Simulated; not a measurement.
# Yb4Au12, PBE: a self-consistent calculation at fixed positions

Program: an electronic-structure code (development build), plane waves with its own PAW datasets. The cell is a slab in vacuum. It was generated, and needn't be a real material.

## Input

Lengths are in Å, energies in eV and positions fractional. Keys for the starting density, mixing and convergence are left out.

```yaml
crystal:
  lattice:
    - [4.925095, 0.0, 0.0]
    - [-0.230192, -5.135998, 0.0]
    - [0.0, 0.0, 22.115918]
  atoms:
    - { symbol: Yb, position: [0.030477, 0.360407, 0.027855] }
    - { symbol: Yb, position: [0.071193, 0.335366, 0.30405] }
    - { symbol: Yb, position: [0.543333, 0.733409, 0.15983] }
    - { symbol: Yb, position: [0.593815, 0.680487, 0.434279] }
    - { symbol: Au, position: [0.061179, 0.831004, 0.10529] }
    - { symbol: Au, position: [0.12044, 0.86096, 0.3751] }
    - { symbol: Au, position: [0.101686, 0.875237, 0.243567] }
    - { symbol: Au, position: [0.138388, 0.867005, 0.501485] }
    - { symbol: Au, position: [0.5322, 0.177106, 0.237464] }
    - { symbol: Au, position: [0.650734, 0.236656, 0.508799] }
    - { symbol: Au, position: [0.53658, 0.208064, 0.103967] }
    - { symbol: Au, position: [0.625905, 0.218584, 0.374024] }
    - { symbol: Au, position: [0.502835, 0.677771, 0.033816] }
    - { symbol: Au, position: [0.545963, 0.68006, 0.296156] }
    - { symbol: Au, position: [0.023632, 0.307441, 0.169705] }
    - { symbol: Au, position: [0.080862, 0.381568, 0.437634] }
kpoints:
  mp_grid: { grid: [4, 4, 1], shift: [0.0, 0.5, 0.0] }
magnetization:
  spin_polarized: false
scf:
  occupations: { method: fermi_dirac }
  lower_state_search: "off"
hamiltonian:
  pseudopotentials: { kind: paw }
  xc: pbe
basis:
  ecutwfc: 420
```

## Result

- Free energy: -212976.6958 eV per cell, -13311.0435 eV per atom (its zero depends on the PAW datasets)
- Energy extrapolated to zero smearing: -212976.3989 eV per cell
- Valence electrons: 324
- k-points at the start of the run: 8
- Spin: not polarised

Electrons near each atom are the smooth valence density's integral over a sphere (radii in Å: Yb 1.40, Au 1.40). The spheres may overlap, only waves up to 11 Å⁻¹ are summed, and the values aren't ionic charges.

| Atom | Electrons |
|---|---|
| Yb 1 | 22.03 |
| Yb 2 | 22.24 |
| Yb 3 | 22.24 |
| Yb 4 | 22.18 |
| Au 5 | 17.93 |
| Au 6 | 17.92 |
| Au 7 | 18.01 |
| Au 8 | 17.75 |
| Au 9 | 17.98 |
| Au 10 | 17.75 |
| Au 11 | 17.92 |
| Au 12 | 17.95 |
| Au 13 | 17.86 |
| Au 14 | 17.91 |
| Au 15 | 17.86 |
| Au 16 | 17.91 |

Long-wave Fourier components of the smooth valence density, as the integral over the cell of the density times exp(-iG·r), in electrons:

| h k l | d, Å | Re | Im |
|---|---|---|---|
| 0 0 1 | 22.116 | -21.0 | -188 |
| 0 0 2 | 11.058 | 23.4 | -3.13 |
| 0 0 3 | 7.372 | -17.5 | -56.6 |
| 0 0 4 | 5.529 | 18.3 | -6.30 |
| 0 1 0 | 5.136 | -10.1 | -3.20 |
| 0 1 1 | 5.003 | -10.9 | 1.64 |
| 0 1 -1 | 5.003 | -9.70 | 1.47 |
| 1 0 0 | 4.920 | -2.09 | -8.52 |
| 1 0 1 | 4.803 | -8.86 | -2.31 |
| 1 0 -1 | 4.803 | 7.69 | -9.94 |
| 0 1 2 | 4.658 | -15.2 | -8.30 |
| 0 1 -2 | 4.658 | -20.4 | 13.8 |
| 1 0 2 | 4.495 | 4.25 | 14.6 |
| 1 0 -2 | 4.495 | 3.89 | -0.78 |

This state isn't known to be the ground state.
